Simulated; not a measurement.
# SrPd3B, HSE06: a self-consistent calculation at fixed positions

Program: an electronic-structure code (development build), plane waves with its own PAW datasets. The cell is a known structure type with other elements put in, then strained and with its atoms displaced. It was generated, and needn't be a real material.

## Input

Lengths are in Å, energies in eV and positions fractional. Keys for the starting density, mixing and convergence are left out.

```yaml
crystal:
  lattice:
    - [4.360828, 0.001551, 0.026974]
    - [0.001551, 4.197953, -0.007127]
    - [0.026974, -0.007127, 4.277931]
  atoms:
    - { symbol: Sr, position: [0.999342, 0.993486, 0.003249] }
    - { symbol: Pd, position: [0.991031, 0.496136, 0.507544] }
    - { symbol: Pd, position: [0.498186, 0.001818, 0.494067] }
    - { symbol: Pd, position: [0.497626, 0.492873, 0.004616] }
    - { symbol: B, position: [0.501007, 0.482312, 0.509512] }
kpoints:
  mp_grid: { grid: [3, 3, 3], shift: [0, 0, 0] }
magnetization:
  spin_polarized: false
scf:
  occupations: { method: fermi_dirac, width: 0.1166 }
hamiltonian:
  pseudopotentials: { kind: paw }
  xc: hse06
basis:
  ecutwfc: 420
```

## Result

The hybrid ran on the mesh above. Its free energy and density were then corrected to a 4×4×4 mesh, by adding the change that a PBE run showed between the two meshes.

- Free energy: -24631.2818 eV per cell, -4926.2564 eV per atom (its zero depends on the PAW datasets)
- Valence electrons: 67
- k-points at the start of the run: 14
- Spin: not polarised

Electrons near each atom are the smooth valence density's integral over a sphere (radii in Å: Sr 1.40, Pd 1.40, B 1.15). The spheres may overlap, only waves up to 11 Å⁻¹ are summed, and the values aren't ionic charges.

| Atom | Electrons |
|---|---|
| Sr 1 | 8.20 |
| Pd 2 | 17.50 |
| Pd 3 | 17.57 |
| Pd 4 | 17.52 |
| B 5 | 3.13 |

Long-wave Fourier components of the smooth valence density, as its integral over the cell times exp(-iG·r), in electrons:

| h k l | d, Å | Re | Im |
|---|---|---|---|
| 1 0 0 | 4.361 | -9.97 | 0.48 |
| 0 0 1 | 4.278 | -9.87 | -0.28 |
| 0 1 0 | 4.198 | -9.82 | -1.12 |
| 1 0 1 | 3.073 | -5.83 | 0.46 |
| 1 0 -1 | 3.035 | -5.73 | -1.86 |
| 1 1 0 | 3.025 | -5.77 | 0.11 |
| 1 -1 0 | 3.023 | -5.79 | -1.35 |
| 0 1 -1 | 3.001 | -5.76 | 1.07 |
| 0 1 1 | 2.991 | -5.74 | -0.58 |
| 1 -1 1 | 2.482 | 31.9 | -0.15 |
| 1 1 1 | 2.477 | 31.9 | 1.03 |
| 1 1 -1 | 2.463 | 31.6 | 1.81 |
| 1 -1 -1 | 2.456 | 31.5 | 0.64 |
| 2 0 0 | 2.180 | 28.4 | 1.40 |

This state isn't known to be the ground state.
